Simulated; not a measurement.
# Ga5Ti5Si2Re, r2SCAN: a self-consistent calculation at fixed positions

Program: an electronic-structure code (development build), plane waves with its own PAW datasets. The cell is a stack of two films. It was generated, and needn't be a real material.

## Input

Lengths are in Å, energies in eV and positions fractional. Keys for the starting density, mixing and convergence are left out.

```yaml
crystal:
  lattice:
    - [3.156619, 0.008895, 0.008149]
    - [-0.008918, -3.157898, 0.0032]
    - [0.052779, -0.020674, 20.480547]
  atoms:
    - { symbol: Ga, position: [0.240484, 0.618985, 0.047496] }
    - { symbol: Ga, position: [0.315642, 0.638055, 0.199373] }
    - { symbol: Ga, position: [0.202741, 0.603052, 0.356579] }
    - { symbol: Ga, position: [0.189193, 0.627191, 0.519525] }
    - { symbol: Ga, position: [0.2012, 0.577542, 0.678087] }
    - { symbol: Ti, position: [0.616384, 0.097597, 0.118593], spin: 1.0 }
    - { symbol: Ti, position: [0.742169, 0.133755, 0.272735], spin: 1.0 }
    - { symbol: Ti, position: [0.785195, 0.996521, 0.440999], spin: 1.0 }
    - { symbol: Ti, position: [0.668323, 0.127331, 0.609091], spin: 1.0 }
    - { symbol: Ti, position: [0.731675, 0.122307, 0.755766], spin: 1.0 }
    - { symbol: Si, position: [0.743107, 0.442504, 0.90816] }
    - { symbol: Si, position: [0.189957, 0.974688, 0.965065] }
    - { symbol: Re, position: [0.278225, 0.974282, 0.849436], spin: 2.0 }
kpoints:
  mp_grid: { grid: [6, 6, 1], shift: [0.0, 0.0, 0.5] }
magnetization:
  spin_polarized: true
scf:
  occupations: { method: fermi_dirac }
hamiltonian:
  pseudopotentials: { kind: paw }
  xc: r2scan
basis:
  ecutwfc: 500
```

## Result

- Free energy: -43631.1785 eV per cell, -3356.2445 eV per atom (its zero depends on the PAW datasets)
- Energy extrapolated to zero smearing: -43631.0115 eV per cell
- Valence electrons: 148
- k-points at the start of the run: 20
- Spin: collinear
- Total spin moment of the cell: about 2.5 μB

Electrons near each atom are the smooth valence density's integral over a sphere (radii in Å: Ga 1.40, Ti 1.40, Si 1.40, Re 1.40). The spheres may overlap, only waves up to 11 Å⁻¹ are summed, and the values aren't ionic charges. The spin moments are the program's own, from other spheres that don't overlap.

| Atom | Electrons | Spin moment, μB |
|---|---|---|
| Ga 1 | 12.70 | 0.00 |
| Ga 2 | 12.43 | 0.00 |
| Ga 3 | 12.21 | 0.01 |
| Ga 4 | 12.27 | 0.01 |
| Ga 5 | 12.42 | 0.00 |
| Ti 6 | 11.07 | 0.09 |
| Ti 7 | 10.88 | 0.32 |
| Ti 8 | 10.90 | 0.42 |
| Ti 9 | 10.91 | 0.66 |
| Ti 10 | 11.07 | 0.25 |
| Si 11 | 3.99 | 0.00 |
| Si 12 | 4.10 | 0.01 |
| Re 13 | 14.04 | -0.02 |

Long-wave Fourier components of the smooth valence density, as its integral over the cell times exp(-iG·r), in electrons:

| h k l | d, Å | Re | Im |
|---|---|---|---|
| 0 0 1 | 20.480 | -7.10 | -2.69 |
| 0 0 2 | 10.240 | -8.68 | -7.67 |
| 0 0 3 | 6.827 | -4.69 | -6.23 |
| 0 0 4 | 5.120 | -4.99 | -4.74 |
| 0 0 5 | 4.096 | -4.70 | -13.2 |
| 0 0 6 | 3.413 | 5.71 | -12.5 |
| 0 1 0 | 3.158 | 3.08 | 10.9 |
| 1 0 0 | 3.156 | -4.28 | -19.0 |
| 1 0 1 | 3.122 | -10.8 | -4.20 |
| 0 1 1 | 3.122 | 12.1 | 7.11 |
| 0 1 -1 | 3.120 | -3.26 | -10.5 |
| 1 0 -1 | 3.117 | -9.99 | -11.1 |
| 1 0 2 | 3.021 | 6.91 | 3.35 |
| 0 1 2 | 3.019 | -6.74 | 22.0 |

This state isn't known to be the ground state.
